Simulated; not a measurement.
# S4K4Mn2, PBE: a self-consistent calculation at fixed positions

Program: an electronic-structure code (development build), plane waves with its own PAW datasets. The cell is a known structure type with other elements put in, at an estimated volume. It was generated, and needn't be a real material.

## Input

Lengths are in Å, energies in eV and positions fractional. Keys for the starting density, mixing and convergence are left out.

```yaml
crystal:
  lattice:
    - [0.0, 0.0, 6.124536]
    - [6.926222, 0.0, 0.0]
    - [3.463111, 6.392089, -3.062268]
  atoms:
    - { symbol: S, position: [0.8996, 0.2877, 0.7992] }
    - { symbol: S, position: [0.1004, 0.7123, 0.2008] }
    - { symbol: S, position: [0.6004, 0.0869, 0.2008] }
    - { symbol: S, position: [0.3996, 0.9131, 0.7992] }
    - { symbol: K, position: [0.14885, 0.19605, 0.2977] }
    - { symbol: K, position: [0.85115, 0.80395, 0.7023] }
    - { symbol: K, position: [0.35115, 0.49375, 0.7023] }
    - { symbol: K, position: [0.64885, 0.50625, 0.2977] }
    - { symbol: Mn, position: [0.25, 0.0, 0.0] }
    - { symbol: Mn, position: [0.75, 0.0, 0.0] }
kpoints:
  mp_grid: { grid: [3, 3, 3], shift: [0.0, 0.0, 0.0] }
magnetization:
  spin_polarized: false
scf:
  occupations: { method: fermi_dirac }
  lower_state_search: "off"
hamiltonian:
  pseudopotentials: { kind: paw }
  xc: pbe
basis:
  ecutwfc: 420
```

## Result

- Free energy: -17563.7371 eV per cell, -1756.3737 eV per atom (its zero depends on the PAW datasets)
- Energy extrapolated to zero smearing: -17563.5556 eV per cell
- Valence electrons: 90
- k-points at the start of the run: 8
- Spin: not polarised

Electrons near each atom are the smooth valence density's integral over a sphere (radii in Å: S 1.32, K 1.40, Mn 1.40). The spheres may overlap, only waves up to 11 Å⁻¹ are summed, and the values aren't ionic charges.

| Atom | Electrons |
|---|---|
| S 1 | 5.32 |
| S 2 | 5.32 |
| S 3 | 5.32 |
| S 4 | 5.32 |
| K 5 | 7.84 |
| K 6 | 7.84 |
| K 7 | 7.84 |
| K 8 | 7.84 |
| Mn 9 | 14.45 |
| Mn 10 | 14.45 |

Long-wave Fourier components of the smooth valence density, as its integral over the cell times exp(-iG·r), in electrons:

| h k l | d, Å | Re | Im |
|---|---|---|---|
| 0 0 1 | 6.392 | 24.7 | 0.00 |
| 0 1 0 | 6.090 | 23.4 | 0.00 |
| 0 1 1 | 6.090 | 23.4 | 0.00 |
| 1 1 1 | 3.727 | -6.08 | 0.00 |
| 1 1 -1 | 3.727 | 6.08 | 0.00 |
| 1 -1 0 | 3.727 | 6.08 | 0.00 |
| 1 -1 -2 | 3.727 | -6.08 | 0.00 |
| 0 1 2 | 3.630 | 33.4 | 0.00 |
| 0 1 -1 | 3.630 | 33.4 | 0.00 |
| 0 2 1 | 3.463 | 4.52 | 0.00 |
| 0 0 2 | 3.196 | -5.81 | 0.00 |
| 2 0 -1 | 3.062 | 10.5 | 0.00 |
| 0 2 0 | 3.045 | 20.7 | 0.00 |
| 0 2 2 | 3.045 | 20.7 | 0.00 |

This state isn't known to be the ground state.
